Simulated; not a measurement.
# RbF3La, PBEsol: a self-consistent calculation at fixed positions

Program: an electronic-structure code (development build), plane waves with its own PAW datasets. The cell is a known structure type with other elements put in, at an estimated volume. It was generated, and needn't be a real material.

## Input

Lengths are in Å, energies in eV and positions fractional. Keys for the starting density, mixing and convergence are left out.

```yaml
crystal:
  lattice:
    - [4.519533, 0.0, 0.0]
    - [0.0, 4.519533, 0.0]
    - [0.0, 0.0, 4.519533]
  atoms:
    - { symbol: Rb, position: [0.0, 0.0, 0.0] }
    - { symbol: F, position: [0.5, 0.5, 0.0] }
    - { symbol: F, position: [0.0, 0.5, 0.5] }
    - { symbol: F, position: [0.5, 0.0, 0.5] }
    - { symbol: La, position: [0.5, 0.5, 0.5] }
kpoints:
  mp_grid: { grid: [4, 4, 4], shift: [0.0, 0.0, 0.0] }
magnetization:
  spin_polarized: false
scf:
  occupations: { method: gaussian, width: 0.0106 }
  lower_state_search: "off"
hamiltonian:
  pseudopotentials: { kind: paw }
  xc: pbesol
basis:
  ecutwfc: 420
```

## Result

- Free energy: -11785.6321 eV per cell, -2357.1264 eV per atom (its zero depends on the PAW datasets)
- Energy extrapolated to zero smearing: -11785.6316 eV per cell
- Valence electrons: 41
- k-points at the start of the run: 10
- Spin: not polarised

Electrons near each atom are the smooth valence density's integral over a sphere (radii in Å: Rb 1.40, F 0.96, La 1.40). The spheres may overlap, only waves up to 11 Å⁻¹ are summed, and the values aren't ionic charges.

| Atom | Electrons |
|---|---|
| Rb 1 | 7.48 |
| F 2 | 6.74 |
| F 3 | 6.74 |
| F 4 | 6.74 |
| La 5 | 8.49 |

Long-wave Fourier components of the smooth valence density, as its integral over the cell times exp(-iG·r), in electrons:

| h k l | d, Å | Re | Im |
|---|---|---|---|
| 0 0 1 | 4.519 | -6.96 | 0.00 |
| 0 1 0 | 4.519 | -6.96 | 0.00 |
| 1 0 0 | 4.519 | -6.96 | 0.00 |
| 0 1 1 | 3.196 | 3.33 | 0.00 |
| 0 1 -1 | 3.196 | 3.33 | 0.00 |
| 1 0 1 | 3.196 | 3.33 | 0.00 |
| 1 0 -1 | 3.196 | 3.33 | 0.00 |
| 1 1 0 | 3.196 | 3.33 | 0.00 |
| 1 -1 0 | 3.196 | 3.33 | 0.00 |
| 1 1 1 | 2.609 | 15.3 | 0.00 |
| 1 1 -1 | 2.609 | 15.3 | 0.00 |
| 1 -1 1 | 2.609 | 15.3 | 0.00 |
| 1 -1 -1 | 2.609 | 15.3 | 0.00 |
| 0 0 2 | 2.260 | 18.3 | 0.00 |

This state isn't known to be the ground state.
